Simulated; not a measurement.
# SnPd2Tb, r2SCAN: a self-consistent calculation at fixed positions

Program: an electronic-structure code (development build), plane waves with its own PAW datasets. The cell is strained, with displaced atoms. It was generated, and needn't be a real material.

## Input

Lengths are in Å, energies in eV and positions fractional. Keys for the starting density, mixing and convergence are left out.

```yaml
crystal:
  lattice:
    - [-0.008725, 3.360305, 3.343934]
    - [3.330626, 0.000207, 3.335002]
    - [3.37861, 3.399356, -0.047776]
  atoms:
    - { symbol: Sn, position: [0.006168, 0.988629, 0.018783] }
    - { symbol: Pd, position: [0.283836, 0.279762, 0.204748], spin: 1.0 }
    - { symbol: Pd, position: [0.753793, 0.703188, 0.759844], spin: 1.0 }
    - { symbol: Tb, position: [0.48469, 0.489589, 0.50554], spin: 6.0 }
kpoints:
  mp_grid: { grid: [5, 5, 5], shift: [0.0, 0.5, 0.0] }
magnetization:
  spin_polarized: true
scf:
  occupations: { method: fermi_dirac }
hamiltonian:
  pseudopotentials: { kind: paw }
  xc: r2scan
basis:
  ecutwfc: 500
```

## Result

- Free energy: -29970.3740 eV per cell, -7492.5935 eV per atom (its zero depends on the PAW datasets)
- Energy extrapolated to zero smearing: -29970.3386 eV per cell
- Valence electrons: 69
- k-points at the start of the run: 63
- Spin: collinear
- Total spin moment of the cell: about 6.1 μB

Electrons near each atom are the smooth valence density's integral over a sphere (radii in Å: Sn 1.40, Pd 1.40, Tb 1.40). The spheres may overlap, only waves up to 11 Å⁻¹ are summed, and the values aren't ionic charges. The spin moments are the program's own, from other spheres that don't overlap.

| Atom | Electrons | Spin moment, μB |
|---|---|---|
| Sn 1 | 12.34 | -0.01 |
| Pd 2 | 17.42 | 0.01 |
| Pd 3 | 17.40 | 0.01 |
| Tb 4 | 16.83 | 6.01 |

Long-wave Fourier components of the smooth valence density, as its integral over the cell times exp(-iG·r), in electrons:

| h k l | d, Å | Re | Im |
|---|---|---|---|
| 0 0 1 | 3.940 | 0.92 | -0.15 |
| 1 0 0 | 3.880 | -6.29 | -1.39 |
| 1 1 1 | 3.866 | 0.77 | -2.36 |
| 0 1 0 | 3.866 | -10.3 | -0.54 |
| 1 0 1 | 3.379 | -4.06 | -0.46 |
| 1 1 0 | 3.363 | -2.68 | 3.88 |
| 0 1 1 | 3.358 | -3.60 | -4.22 |
| 0 1 -1 | 2.397 | 32.9 | 1.16 |
| 1 0 -1 | 2.397 | 33.4 | -2.41 |
| 1 1 2 | 2.396 | 34.2 | 2.51 |
| 2 1 1 | 2.370 | 33.3 | -0.05 |
| 1 -1 0 | 2.369 | 33.7 | -3.57 |
| 1 2 1 | 2.357 | 32.3 | 3.37 |
| 1 0 2 | 2.052 | -6.44 | -2.09 |

This state isn't known to be the ground state. An open f shell has many self-consistent states, and a run often ends in a higher one.
